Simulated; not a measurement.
# Ca2Al4Ge4B, r2SCAN: a self-consistent calculation at fixed positions

Program: an electronic-structure code (development build), plane waves with its own PAW datasets. The cell is a crystal's, with a point defect. It was generated, and needn't be a real material.

## Input

Lengths are in Å, energies in eV and positions fractional. Keys for the starting density, mixing and convergence are left out.

```yaml
crystal:
  lattice:
    - [6.407609, 3.749082, 0.105256]
    - [-2.16732, 3.803554, -0.011851]
    - [4.388095, 0.007344, 7.51895]
  atoms:
    - { symbol: Ca, position: [0.988379, 0.975273, 0.997834] }
    - { symbol: Ca, position: [0.545694, 0.48881, 0.000973] }
    - { symbol: Al, position: [0.329288, 0.29579, 0.630384] }
    - { symbol: Al, position: [0.847435, 0.791219, 0.640827] }
    - { symbol: Al, position: [0.152628, 0.22064, 0.35098] }
    - { symbol: Al, position: [0.63815, 0.694117, 0.38322] }
    - { symbol: Ge, position: [0.052145, 0.725294, 0.2953] }
    - { symbol: Ge, position: [0.513873, 0.109602, 0.285118] }
    - { symbol: Ge, position: [0.454162, 0.847735, 0.756639] }
    - { symbol: Ge, position: [0.977372, 0.355824, 0.733498] }
    - { symbol: B, position: [0.683554, 0.321, 0.559521] }
kpoints:
  mp_grid: { grid: [3, 4, 3], shift: [0.5, 0.5, 0.5] }
magnetization:
  spin_polarized: false
scf:
  occupations: { method: gaussian, width: 0.1278 }
  lower_state_search: "off"
hamiltonian:
  pseudopotentials: { kind: paw }
  xc: r2scan
basis:
  ecutwfc: 500
```

## Result

- Free energy: -23173.0038 eV per cell, -2106.6367 eV per atom (its zero depends on the PAW datasets)
- Energy extrapolated to zero smearing: -23172.9913 eV per cell
- Valence electrons: 91
- k-points at the start of the run: 18
- Spin: not polarised

Electrons near each atom are the smooth valence density's integral over a sphere (radii in Å: Ca 1.40, Al 1.40, Ge 1.40, B 1.15). The spheres may overlap, only waves up to 11 Å⁻¹ are summed, and the values aren't ionic charges.

| Atom | Electrons |
|---|---|
| Ca 1 | 8.36 |
| Ca 2 | 8.36 |
| Al 3 | 2.08 |
| Al 4 | 2.03 |
| Al 5 | 2.12 |
| Al 6 | 1.88 |
| Ge 7 | 13.12 |
| Ge 8 | 13.13 |
| Ge 9 | 12.97 |
| Ge 10 | 13.17 |
| B 11 | 2.26 |

Long-wave Fourier components of the smooth valence density, as its integral over the cell times exp(-iG·r), in electrons:

| h k l | d, Å | Re | Im |
|---|---|---|---|
| 0 0 1 | 7.458 | 1.62 | 1.85 |
| 1 0 1 | 6.720 | -3.14 | 2.53 |
| 1 0 0 | 6.571 | -0.82 | 0.28 |
| 0 1 -1 | 4.207 | -3.30 | 9.41 |
| 0 1 0 | 4.194 | 5.39 | 3.13 |
| 1 0 2 | 4.186 | 3.61 | 6.33 |
| 1 0 -1 | 4.078 | 0.70 | 0.31 |
| 1 1 0 | 3.790 | -2.90 | -1.47 |
| 1 -1 1 | 3.751 | -13.0 | -1.16 |
| 0 0 2 | 3.729 | -26.7 | 8.13 |
| 2 0 1 | 3.711 | -11.0 | 1.05 |
| 1 1 1 | 3.392 | 47.3 | -6.22 |
| 1 -1 2 | 3.377 | 44.6 | -8.59 |
| 1 1 -1 | 3.366 | -20.9 | -1.31 |

This state isn't known to be the ground state.
